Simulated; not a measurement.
# NaF, a composed functional: a self-consistent calculation at fixed positions

Program: an electronic-structure code (development build), plane waves with its own PAW datasets. The cell matches entry 9007463 of the Crystallography Open Database, at 0.995 times its volume per atom.

## Input

Lengths are in Å, energies in eV and positions fractional. Keys for the starting density, mixing and convergence are left out.

```yaml
crystal:
  lattice:
    - [0.0, 2.33245699, 2.33245699]
    - [2.33245699, 0.0, 2.33245699]
    - [2.33245699, 2.33245699, 0.0]
  atoms:
    - { symbol: Na, position: [0.0, 0.0, 0.0] }
    - { symbol: F, position: [0.5, 0.5, 0.5] }
kpoints:
  mp_grid: { grid: [7, 7, 7], shift: [0.0, 0.0, 0.0] }
magnetization:
  spin_polarized: false
scf:
  occupations: { method: fermi_dirac }
  lower_state_search: "off"
hamiltonian:
  pseudopotentials: { kind: paw }
  xc: { exchange: { rpw86: 0.46, slater: 0.54 }, correlation: pbe }
basis:
  ecutwfc: 420
```

## Result

- Free energy: -2274.7640 eV per cell, -1137.3820 eV per atom (its zero depends on the PAW datasets)
- Energy extrapolated to zero smearing: -2274.7640 eV per cell
- Valence electrons: 16
- k-points at the start of the run: 20
- Spin: not polarised

Electrons near each atom are the smooth valence density's integral over a sphere (radii in Å: Na 1.40, F 0.96). The spheres may overlap, only waves up to 11 Å⁻¹ are summed, and the values aren't ionic charges.

| Atom | Electrons |
|---|---|
| Na 1 | 8.44 |
| F 2 | 6.68 |

Long-wave Fourier components of the smooth valence density, as its integral over the cell times exp(-iG·r), in electrons:

| h k l | d, Å | Re | Im |
|---|---|---|---|
| 0 0 1 | 2.693 | 1.18 | 0.00 |
| 0 1 0 | 2.693 | 1.18 | 0.00 |
| 1 0 0 | 2.693 | 1.18 | 0.00 |
| 1 1 1 | 2.693 | 1.18 | 0.00 |
| 0 1 1 | 2.333 | 10.5 | 0.00 |
| 1 0 1 | 2.333 | 10.5 | 0.00 |
| 1 1 0 | 2.333 | 10.5 | 0.00 |
| 0 1 -1 | 1.649 | 7.51 | 0.00 |
| 1 0 -1 | 1.649 | 7.51 | 0.00 |
| 1 1 2 | 1.649 | 7.51 | 0.00 |
| 1 2 1 | 1.649 | 7.51 | 0.00 |
| 1 -1 0 | 1.649 | 7.51 | 0.00 |
| 2 1 1 | 1.649 | 7.51 | 0.00 |
| 0 1 2 | 1.407 | 1.32 | 0.00 |

This state isn't known to be the ground state.
